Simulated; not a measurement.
# Mo6S8Eu, PBE: a self-consistent calculation at fixed positions

Program: an electronic-structure code (development build), plane waves with its own PAW datasets. The cell is strained, with displaced atoms. It was generated, and needn't be a real material.

## Input

Lengths are in Å, energies in eV and positions fractional. Keys for the starting density, mixing and convergence are left out.

```yaml
crystal:
  lattice:
    - [6.486093, 0.127943, 0.000879]
    - [0.215096, 6.735012, -0.031647]
    - [0.212902, 0.056962, 6.775811]
  atoms:
    - { symbol: Mo, position: [0.543068, 0.220907, 0.440749] }
    - { symbol: Mo, position: [0.454354, 0.806797, 0.573533] }
    - { symbol: S, position: [0.713418, 0.363806, 0.138396] }
    - { symbol: S, position: [0.295541, 0.617155, 0.86631] }
    - { symbol: S, position: [0.143192, 0.749638, 0.337463] }
    - { symbol: S, position: [0.850645, 0.259324, 0.609693] }
    - { symbol: S, position: [0.361838, 0.102386, 0.78536] }
    - { symbol: S, position: [0.644982, 0.888785, 0.294751] }
    - { symbol: S, position: [0.237176, 0.261178, 0.256965] }
    - { symbol: S, position: [0.758289, 0.771167, 0.778309] }
    - { symbol: Mo, position: [0.382296, 0.55781, 0.253174] }
    - { symbol: Mo, position: [0.610138, 0.40876, 0.77295] }
    - { symbol: Eu, position: [0.01724, 0.001986, 0.999525] }
    - { symbol: Mo, position: [0.226038, 0.404666, 0.594437] }
    - { symbol: Mo, position: [0.758362, 0.583565, 0.442225] }
kpoints:
  mp_grid: { grid: [3, 3, 3], shift: [0.0, 0.5, 0.0] }
magnetization:
  spin_polarized: false
scf:
  occupations: { method: fermi_dirac }
  lower_state_search: "off"
hamiltonian:
  pseudopotentials: { kind: paw }
  xc: pbe
basis:
  ecutwfc: 420
```

## Result

- Free energy: -45721.0645 eV per cell, -3048.0710 eV per atom (its zero depends on the PAW datasets)
- Energy extrapolated to zero smearing: -45720.5351 eV per cell
- Valence electrons: 149
- k-points at the start of the run: 14
- Spin: not polarised

Electrons near each atom are the smooth valence density's integral over a sphere (radii in Å: Mo 1.40, S 1.32, Eu 1.40). The spheres may overlap, only waves up to 11 Å⁻¹ are summed, and the values aren't ionic charges.

| Atom | Electrons |
|---|---|
| Mo 1 | 13.02 |
| Mo 2 | 12.85 |
| S 3 | 5.44 |
| S 4 | 5.48 |
| S 5 | 5.75 |
| S 6 | 5.84 |
| S 7 | 5.43 |
| S 8 | 5.57 |
| S 9 | 5.63 |
| S 10 | 5.37 |
| Mo 11 | 13.24 |
| Mo 12 | 13.00 |
| Eu 13 | 14.68 |
| Mo 14 | 12.75 |
| Mo 15 | 12.81 |

Long-wave Fourier components of the smooth valence density, as its integral over the cell times exp(-iG·r), in electrons:

| h k l | d, Å | Re | Im |
|---|---|---|---|
| 0 0 1 | 6.776 | -27.4 | 2.20 |
| 0 1 0 | 6.729 | -20.4 | -4.01 |
| 1 0 0 | 6.476 | -26.9 | -1.73 |
| 1 1 0 | 4.791 | 17.9 | 0.90 |
| 0 1 1 | 4.782 | 24.0 | 1.45 |
| 0 1 -1 | 4.768 | 14.2 | -0.87 |
| 1 0 1 | 4.757 | 21.6 | -4.62 |
| 1 0 -1 | 4.609 | 26.8 | -1.67 |
| 1 -1 0 | 4.551 | 16.4 | -1.83 |
| 1 1 1 | 3.960 | 30.2 | -2.45 |
| 1 1 -1 | 3.866 | 15.6 | 2.76 |
| 1 -1 1 | 3.813 | 17.4 | -3.50 |
| 1 -1 -1 | 3.743 | 11.9 | -1.34 |
| 0 0 2 | 3.388 | 1.76 | 3.72 |

This state isn't known to be the ground state.
